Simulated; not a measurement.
# Al2HgS4, Hartree-Fock: a self-consistent calculation at fixed positions

Program: an electronic-structure code (development build), plane waves with its own PAW datasets. The cell matches entry 1537365 of the Crystallography Open Database, at 0.991 times its volume per atom.

## Input

Lengths are in Å, energies in eV and positions fractional. Keys for the starting density, mixing and convergence are left out.

```yaml
crystal:
  lattice:
    - [0.0, 5.471205, 0.0]
    - [5.471205, 0.0, 0.0]
    - [2.735602, 2.735602, -5.1143]
  atoms:
    - { symbol: Al, position: [0.5, 0.5, 0.0] }
    - { symbol: Hg, position: [0.0, 0.0, 0.0] }
    - { symbol: Al, position: [0.75, 0.25, 0.5] }
    - { symbol: S, position: [0.397, 0.417, 0.726] }
    - { symbol: S, position: [0.583, 0.123, 0.274] }
    - { symbol: S, position: [0.877, 0.857, 0.726] }
    - { symbol: S, position: [0.143, 0.603, 0.274] }
kpoints:
  mp_grid: { grid: [2, 2, 2], shift: [0, 0, 0] }
magnetization:
  spin_polarized: false
scf:
  occupations: { method: gaussian, width: 0.0752 }
hamiltonian:
  pseudopotentials: { kind: paw }
  xc: hf
basis:
  ecutwfc: 420
```

## Result

The hybrid ran on the mesh above. Its free energy and density were then corrected to a 4×4×4 mesh, by adding the change that a PBE run showed between the two meshes.

- Free energy: -18293.9739 eV per cell, -2613.4248 eV per atom (its zero depends on the PAW datasets)
- Valence electrons: 50
- k-points at the start of the run: 4
- Spin: not polarised

Electrons near each atom are the smooth valence density's integral over a sphere (radii in Å: Al 1.40, Hg 1.40, S 1.32). The spheres may overlap, only waves up to 11 Å⁻¹ are summed, and the values aren't ionic charges.

| Atom | Electrons |
|---|---|
| Al 1 | 2.43 |
| Hg 2 | 18.60 |
| Al 3 | 2.21 |
| S 4 | 5.51 |
| S 5 | 5.51 |
| S 6 | 5.51 |
| S 7 | 5.51 |

Long-wave Fourier components of the smooth valence density, as its integral over the cell times exp(-iG·r), in electrons:

| h k l | d, Å | Re | Im |
|---|---|---|---|
| 0 0 1 | 5.114 | 13.9 | 0.00 |
| 0 1 0 | 4.824 | 13.4 | -0.51 |
| 0 1 1 | 4.824 | 13.4 | 0.51 |
| 1 0 0 | 4.824 | 13.4 | 0.51 |
| 1 0 1 | 4.824 | 13.4 | -0.51 |
| 1 1 1 | 3.869 | 14.9 | 0.00 |
| 1 -1 0 | 3.869 | 14.9 | 0.00 |
| 1 1 0 | 3.085 | 13.8 | 11.0 |
| 1 1 2 | 3.085 | 13.8 | -11.0 |
| 1 -1 1 | 3.085 | 13.8 | 11.0 |
| 1 -1 -1 | 3.085 | 13.8 | -11.0 |
| 0 1 2 | 2.894 | 12.9 | -0.52 |
| 0 1 -1 | 2.894 | 12.9 | 0.52 |
| 1 0 2 | 2.894 | 12.9 | 0.52 |

This state isn't known to be the ground state.
